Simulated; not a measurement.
# EuB2Al9, PBE: a self-consistent calculation at fixed positions

Program: an electronic-structure code (development build), plane waves with its own PAW datasets. The cell is disordered. It was generated, and needn't be a real material.

## Input

Lengths are in Å, energies in eV and positions fractional. Keys for the starting density, mixing and convergence are left out.

```yaml
crystal:
  lattice:
    - [5.839327, 1.928696, -1.312935]
    - [-0.655246, 6.329275, -1.244395]
    - [-0.333725, 0.051197, 5.58835]
  atoms:
    - { symbol: Eu, position: [0.60241, 0.878458, 0.268719] }
    - { symbol: B, position: [0.813045, 0.792746, 0.772804] }
    - { symbol: B, position: [0.337517, 0.469741, 0.610265] }
    - { symbol: Al, position: [0.134523, 0.150698, 0.304365] }
    - { symbol: Al, position: [0.438552, 0.453786, 0.094326] }
    - { symbol: Al, position: [0.678194, 0.314457, 0.530546] }
    - { symbol: Al, position: [0.149318, 0.746906, 0.281107] }
    - { symbol: Al, position: [0.724401, 0.143256, 0.934177] }
    - { symbol: Al, position: [0.427565, 0.805495, 0.7051] }
    - { symbol: Al, position: [0.960481, 0.518021, 0.503381] }
    - { symbol: Al, position: [0.01832, 0.013262, 0.659147] }
    - { symbol: Al, position: [0.85475, 0.493327, 0.96834] }
kpoints:
  mp_grid: { grid: [3, 3, 4], shift: [0.5, 0.5, 0.5] }
magnetization:
  spin_polarized: false
scf:
  occupations: { method: fermi_dirac }
  lower_state_search: "off"
hamiltonian:
  pseudopotentials: { kind: paw }
  xc: pbe
basis:
  ecutwfc: 420
```

## Result

- Free energy: -13905.3676 eV per cell, -1158.7806 eV per atom (its zero depends on the PAW datasets)
- Energy extrapolated to zero smearing: -13904.9176 eV per cell
- Valence electrons: 50
- k-points at the start of the run: 18
- Spin: not polarised

Electrons near each atom are the smooth valence density's integral over a sphere (radii in Å: Eu 1.40, B 1.15, Al 1.40). The spheres may overlap, only waves up to 11 Å⁻¹ are summed, and the values aren't ionic charges.

| Atom | Electrons |
|---|---|
| Eu 1 | 14.88 |
| B 2 | 2.61 |
| B 3 | 2.49 |
| Al 4 | 2.05 |
| Al 5 | 2.01 |
| Al 6 | 2.34 |
| Al 7 | 2.21 |
| Al 8 | 2.25 |
| Al 9 | 2.17 |
| Al 10 | 2.31 |
| Al 11 | 2.20 |
| Al 12 | 2.15 |

Long-wave Fourier components of the smooth valence density, as its integral over the cell times exp(-iG·r), in electrons:

| h k l | d, Å | Re | Im |
|---|---|---|---|
| 0 1 0 | 6.239 | 6.97 | 10.2 |
| 1 0 0 | 5.935 | -8.96 | 9.65 |
| 0 0 1 | 5.365 | -4.27 | -9.60 |
| 1 1 0 | 4.837 | -9.89 | 0.11 |
| 1 0 -1 | 4.527 | -4.06 | -7.19 |
| 0 1 -1 | 4.334 | -6.80 | 7.28 |
| 1 1 -1 | 4.227 | 3.41 | -11.0 |
| 1 -1 0 | 3.910 | -0.65 | 11.5 |
| 0 1 1 | 3.846 | 5.96 | -8.60 |
| 1 0 1 | 3.593 | 4.63 | 9.60 |
| 1 -1 -1 | 3.279 | -9.02 | -4.74 |
| 1 1 1 | 3.179 | -1.80 | 9.09 |
| 0 2 0 | 3.120 | 0.87 | 11.0 |
| 1 -1 1 | 3.053 | 8.49 | 1.37 |

This state isn't known to be the ground state.
